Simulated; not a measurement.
# Ag4Na2, PBE with spin-orbit coupling: a self-consistent calculation at fixed positions

Program: an electronic-structure code (development build), plane waves with its own PAW datasets. The cell is strained, with displaced atoms. It was generated, and needn't be a real material.

## Input

Lengths are in Å, energies in eV and positions fractional. Keys for the starting density, mixing and convergence are left out.

```yaml
crystal:
  lattice:
    - [0.134879, 4.048693, 3.963856]
    - [4.077885, 0.055536, 4.043198]
    - [4.070779, 4.120929, 0.062643]
  atoms:
    - { symbol: Ag, position: [0.613651, 0.635193, 0.629606] }
    - { symbol: Ag, position: [0.124605, 0.666576, 0.61613] }
    - { symbol: Ag, position: [0.657757, 0.587531, 0.125399] }
    - { symbol: Ag, position: [0.620463, 0.136088, 0.629175] }
    - { symbol: Na, position: [0.015631, 0.978872, 0.012198] }
    - { symbol: Na, position: [0.264736, 0.246513, 0.250307] }
kpoints:
  mp_grid: { grid: [4, 4, 4], shift: [0.0, 0.5, 0.0] }
magnetization:
  noncollinear: true
  spin_orbit: true
scf:
  occupations: { method: fermi_dirac }
hamiltonian:
  pseudopotentials: { kind: paw_fr }
  xc: pbe
basis:
  ecutwfc: 420
```

## Result

- Free energy: -33344.9952 eV per cell, -5557.4992 eV per atom (its zero depends on the PAW datasets)
- Energy extrapolated to zero smearing: -33344.9718 eV per cell
- Valence electrons: 94
- k-points at the start of the run: 32
- Spin: spinor wavefunctions, with every site's spin moment under 0.01 μB

Electrons near each atom are the smooth valence density's integral over a sphere (radii in Å: Ag 1.40, Na 1.40). The spheres may overlap, only waves up to 11 Å⁻¹ are summed, and the values aren't ionic charges.

| Atom | Electrons |
|---|---|
| Ag 1 | 18.04 |
| Ag 2 | 18.08 |
| Ag 3 | 18.06 |
| Ag 4 | 18.06 |
| Na 5 | 8.27 |
| Na 6 | 8.27 |

Long-wave Fourier components of the smooth valence density, as its integral over the cell times exp(-iG·r), in electrons:

| h k l | d, Å | Re | Im |
|---|---|---|---|
| 1 1 1 | 4.729 | -16.5 | -12.5 |
| 0 1 0 | 4.644 | -13.7 | 15.3 |
| 0 0 1 | 4.630 | -14.8 | 14.1 |
| 1 0 0 | 4.521 | -13.9 | 14.8 |
| 1 0 1 | 4.056 | 2.83 | -0.93 |
| 0 1 1 | 4.003 | -6.49 | 0.17 |
| 1 1 0 | 3.970 | 5.00 | 0.25 |
| 1 1 2 | 2.896 | 12.9 | -3.89 |
| 1 2 1 | 2.871 | 11.5 | 0.67 |
| 0 1 -1 | 2.844 | 12.6 | -5.01 |
| 2 1 1 | 2.830 | 12.9 | -2.79 |
| 1 -1 0 | 2.805 | 11.9 | -9.99 |
| 1 0 -1 | 2.770 | 13.0 | 4.13 |
| 2 1 2 | 2.464 | 18.0 | -24.0 |

This state isn't known to be the ground state.
